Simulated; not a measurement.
# N4Li4H8, a composed functional: a self-consistent calculation at fixed positions

Program: an electronic-structure code (development build), plane waves with its own PAW datasets. The cell is a slab in vacuum. It was generated, and needn't be a real material.

## Input

Lengths are in Å, energies in eV and positions fractional. Keys for the starting density, mixing and convergence are left out.

```yaml
crystal:
  lattice:
    - [4.959257, 0.0, 0.0]
    - [0.047474, -4.97796, 0.0]
    - [0.0, 0.0, 21.2355261]
  atoms:
    - { symbol: "N", position: [0.632594, 0.926294, 0.50819155] }
    - { symbol: "N", position: [0.603506, 0.387474, 0.40390689] }
    - { symbol: "N", position: [0.100289, 0.399448, 0.51489064] }
    - { symbol: "N", position: [0.08174, 0.939866, 0.40291002] }
    - { symbol: Li, position: [0.838039, 0.666057, 0.45420639] }
    - { symbol: Li, position: [0.353436, 0.164114, 0.46042663] }
    - { symbol: H, position: [0.472472, 0.795208, 0.51164633] }
    - { symbol: H, position: [0.463276, 0.554674, 0.40027264] }
    - { symbol: H, position: [0.24324, 0.549057, 0.51275659] }
    - { symbol: H, position: [0.214002, 0.76851, 0.40059894] }
    - { symbol: H, position: [0.642735, 0.999312, 0.55818432] }
    - { symbol: H, position: [0.184503, 0.890403, 0.59972737] }
    - { symbol: H, position: [0.10087, 0.343956, 0.55367067] }
    - { symbol: H, position: [0.553911, 0.454115, 0.59461902] }
    - { symbol: Li, position: [0.858882, 0.159009, 0.45889054] }
    - { symbol: Li, position: [0.864568, 0.658113, 0.57107837] }
kpoints:
  mp_grid: { grid: [4, 4, 1], shift: [0.5, 0.0, 0.0] }
magnetization:
  spin_polarized: false
scf:
  occupations: { method: fermi_dirac }
  lower_state_search: "off"
hamiltonian:
  pseudopotentials: { kind: paw }
  xc: { exchange: { slater: 0.21, b88: 0.79 }, correlation: pbe }
efield:
  axis: 3
  dipole_correction: true
basis:
  ecutwfc: 420
```

## Result

- Free energy: -2460.4962 eV per cell, -153.7810 eV per atom (its zero depends on the PAW datasets)
- Energy extrapolated to zero smearing: -2460.2918 eV per cell
- Valence electrons: 40
- k-points at the start of the run: 8
- Spin: not polarised

Electrons near each atom are the smooth valence density's integral over a sphere (radii in Å: N 1.02, Li 1.40, H 0.66). The spheres may overlap, only waves up to 11 Å⁻¹ are summed, and the values aren't ionic charges.

| Atom | Electrons |
|---|---|
| N 1 | 5.15 |
| N 2 | 4.65 |
| N 3 | 5.39 |
| N 4 | 4.67 |
| Li 5 | 3.21 |
| Li 6 | 3.29 |
| H 7 | 0.94 |
| H 8 | 0.87 |
| H 9 | 0.94 |
| H 10 | 0.88 |
| H 11 | 0.79 |
| H 12 | 0.49 |
| H 13 | 1.30 |
| H 14 | 0.50 |
| Li 15 | 3.67 |
| Li 16 | 2.88 |

Long-wave Fourier components of the smooth valence density, as its integral over the cell times exp(-iG·r), in electrons:

| h k l | d, Å | Re | Im |
|---|---|---|---|
| 0 0 1 | 21.235 | -36.3 | -5.22 |
| 0 0 2 | 10.618 | 26.6 | 8.28 |
| 0 0 3 | 7.079 | -14.6 | -8.07 |
| 0 0 4 | 5.309 | 4.24 | 4.94 |
| 0 1 0 | 4.978 | 0.25 | -0.40 |
| 1 0 0 | 4.959 | 2.14 | 2.70 |
| 0 1 1 | 4.847 | -1.65 | -0.56 |
| 0 1 -1 | 4.847 | 1.05 | 1.60 |
| 1 0 1 | 4.829 | -1.97 | -2.41 |
| 1 0 -1 | 4.829 | -2.10 | -2.84 |
| 0 1 2 | 4.507 | 2.80 | 1.12 |
| 0 1 -2 | 4.507 | -1.91 | -2.77 |
| 1 0 2 | 4.493 | 1.55 | 1.95 |
| 1 0 -2 | 4.493 | 1.88 | 2.79 |

This state isn't known to be the ground state.
